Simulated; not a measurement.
# Hf8Zn15, r2SCAN: a self-consistent calculation at fixed positions

Program: an electronic-structure code (development build), plane waves with its own PAW datasets. The cell is a crystal's, with a point defect. It was generated, and needn't be a real material.

## Input

Lengths are in Å, energies in eV and positions fractional. Keys for the starting density, mixing and convergence are left out.

```yaml
crystal:
  lattice:
    - [-3.681813, 0.037621, 3.659063]
    - [3.661152, -7.288961, 3.56316]
    - [3.674662, 7.377713, 3.727155]
  atoms:
    - { symbol: Hf, position: [0.983622, 0.995648, 0.012296] }
    - { symbol: Hf, position: [0.944335, 0.503755, 0.491884] }
    - { symbol: Hf, position: [0.481632, 0.008538, 0.492851] }
    - { symbol: Hf, position: [0.528448, 0.525585, 0.03173] }
    - { symbol: Hf, position: [0.980139, 0.112043, 0.37929] }
    - { symbol: Hf, position: [0.023086, 0.595535, 0.871238] }
    - { symbol: Hf, position: [0.529382, 0.144889, 0.898547] }
    - { symbol: Hf, position: [0.505972, 0.648558, 0.370199] }
    - { symbol: Zn, position: [0.054126, 0.316038, 0.957479] }
    - { symbol: Zn, position: [0.412764, 0.274048, 0.430077] }
    - { symbol: Zn, position: [0.511303, 0.792321, 0.962328] }
    - { symbol: Zn, position: [0.307188, 0.316973, 0.250604] }
    - { symbol: Zn, position: [0.297191, 0.840076, 0.709887] }
    - { symbol: Zn, position: [0.758703, 0.346978, 0.674137] }
    - { symbol: Zn, position: [0.702291, 0.806939, 0.150543] }
    - { symbol: Zn, position: [0.222334, 0.331339, 0.688497] }
    - { symbol: Zn, position: [0.340796, 0.844448, 0.23177] }
    - { symbol: Zn, position: [0.747049, 0.250252, 0.154247] }
    - { symbol: Zn, position: [0.741711, 0.824493, 0.659235] }
    - { symbol: Zn, position: [0.080026, 0.068154, 0.692927] }
    - { symbol: Zn, position: [0.974359, 0.553193, 0.183015] }
    - { symbol: Zn, position: [0.495376, 0.040739, 0.167741] }
    - { symbol: Zn, position: [0.523907, 0.552202, 0.715943] }
kpoints:
  mp_grid: { grid: [4, 2, 2], shift: [0.5, 0.5, 0.5] }
magnetization:
  spin_polarized: false
scf:
  occupations: { method: gaussian, width: 0.1514 }
  lower_state_search: "off"
hamiltonian:
  pseudopotentials: { kind: paw }
  xc: r2scan
basis:
  ecutwfc: 500
```

## Result

- Free energy: -175742.1686 eV per cell, -7640.9639 eV per atom (its zero depends on the PAW datasets)
- Energy extrapolated to zero smearing: -175742.0601 eV per cell
- Valence electrons: 388
- k-points at the start of the run: 8
- Spin: not polarised

Electrons near each atom are the smooth valence density's integral over a sphere (radii in Å: Hf 1.40, Zn 1.40). The spheres may overlap, only waves up to 11 Å⁻¹ are summed, and the values aren't ionic charges.

| Atom | Electrons |
|---|---|
| Hf 1 | 23.93 |
| Hf 2 | 23.83 |
| Hf 3 | 24.09 |
| Hf 4 | 24.10 |
| Hf 5 | 23.97 |
| Hf 6 | 23.95 |
| Hf 7 | 23.92 |
| Hf 8 | 23.96 |
| Zn 9 | 11.53 |
| Zn 10 | 12.20 |
| Zn 11 | 12.11 |
| Zn 12 | 11.99 |
| Zn 13 | 11.43 |
| Zn 14 | 11.75 |
| Zn 15 | 12.49 |
| Zn 16 | 11.71 |
| Zn 17 | 12.28 |
| Zn 18 | 11.81 |
| Zn 19 | 11.37 |
| Zn 20 | 11.51 |
| Zn 21 | 11.45 |
| Zn 22 | 12.07 |
| Zn 23 | 11.71 |

Long-wave Fourier components of the smooth valence density, as its integral over the cell times exp(-iG·r), in electrons:

| h k l | d, Å | Re | Im |
|---|---|---|---|
| 0 0 1 | 8.520 | 13.0 | -9.22 |
| 0 1 0 | 8.383 | 0.57 | -9.87 |
| 0 1 -1 | 7.332 | -1.86 | 20.6 |
| 1 0 0 | 5.190 | -25.7 | 7.93 |
| 0 1 1 | 5.170 | -0.42 | -0.63 |
| 0 1 -2 | 4.449 | -3.14 | -3.50 |
| 1 -1 0 | 4.440 | -4.20 | 14.0 |
| 1 0 1 | 4.439 | 7.23 | 28.7 |
| 1 0 -1 | 4.426 | -4.01 | -8.22 |
| 0 2 -1 | 4.390 | 8.72 | -8.40 |
| 1 1 0 | 4.386 | -22.0 | -32.4 |
| 1 -1 1 | 4.266 | 34.1 | -18.3 |
| 0 0 2 | 4.260 | 30.0 | 16.2 |
| 1 1 -1 | 4.207 | 40.8 | 40.8 |

This state isn't known to be the ground state.
